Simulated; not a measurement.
# In2ZnTe4, a composed functional: a self-consistent calculation at fixed positions

Program: an electronic-structure code (development build), plane waves with its own PAW datasets. The cell is strained, with displaced atoms. It was generated, and needn't be a real material.

## Input

Lengths are in Å, energies in eV and positions fractional. Keys for the starting density, mixing and convergence are left out.

```yaml
crystal:
  lattice:
    - [0.135104, 6.264788, -0.084982]
    - [6.280035, 0.135104, -0.04419]
    - [3.251745, 3.2849, -6.356087]
  atoms:
    - { symbol: In, position: [0.499079, 0.470006, 0.018126] }
    - { symbol: In, position: [0.741574, 0.276717, 0.485891] }
    - { symbol: Zn, position: [0.018491, 0.01502, 0.981954] }
    - { symbol: Te, position: [0.379504, 0.373087, 0.749578] }
    - { symbol: Te, position: [0.609021, 0.128575, 0.253021] }
    - { symbol: Te, position: [0.849498, 0.842032, 0.757228] }
    - { symbol: Te, position: [0.117017, 0.61829, 0.245785] }
kpoints:
  mp_grid: { grid: [2, 2, 2], shift: [0, 0, 0] }
magnetization:
  spin_polarized: false
scf:
  occupations: { method: fermi_dirac }
hamiltonian:
  pseudopotentials: { kind: paw }
  xc:
    exchange: pbe
    correlation: pbe
    exx: { coeff: 0.362, omega: 0.154 }
basis:
  ecutwfc: 420
```

## Result

The hybrid ran on the mesh above. Its free energy and density were then corrected to a 3×3×3 mesh, by adding the change that a PBE run showed between the two meshes.

- Free energy: -42473.9203 eV per cell, -6067.7029 eV per atom (its zero depends on the PAW datasets)
- Valence electrons: 102
- k-points at the start of the run: 8
- Spin: not polarised

Electrons near each atom are the smooth valence density's integral over a sphere (radii in Å: In 1.40, Zn 1.40, Te 1.40). The spheres may overlap, only waves up to 11 Å⁻¹ are summed, and the values aren't ionic charges.

| Atom | Electrons |
|---|---|
| In 1 | 11.67 |
| In 2 | 11.55 |
| Zn 3 | 10.99 |
| Te 4 | 14.25 |
| Te 5 | 14.27 |
| Te 6 | 14.16 |
| Te 7 | 14.24 |

Long-wave Fourier components of the smooth valence density, as its integral over the cell times exp(-iG·r), in electrons:

| h k l | d, Å | Re | Im |
|---|---|---|---|
| 0 0 1 | 6.289 | 11.4 | -0.97 |
| 1 0 1 | 5.664 | 0.03 | -10.8 |
| 0 1 1 | 5.645 | -1.68 | 9.58 |
| 0 1 0 | 5.586 | -4.44 | -12.4 |
| 1 0 0 | 5.545 | -3.11 | 10.5 |
| 1 1 1 | 4.529 | 10.2 | -1.51 |
| 1 -1 0 | 4.340 | 9.79 | -6.72 |
| 1 1 2 | 3.727 | 32.0 | -43.5 |
| 1 1 0 | 3.626 | 20.5 | 41.7 |
| 1 -1 1 | 3.587 | 25.5 | 44.2 |
| 1 -1 -1 | 3.556 | 27.0 | -43.6 |
| 1 0 2 | 3.527 | -0.72 | 10.0 |
| 0 1 2 | 3.508 | 2.54 | -6.29 |
| 0 1 -1 | 3.465 | 4.69 | 5.51 |

This state isn't known to be the ground state.
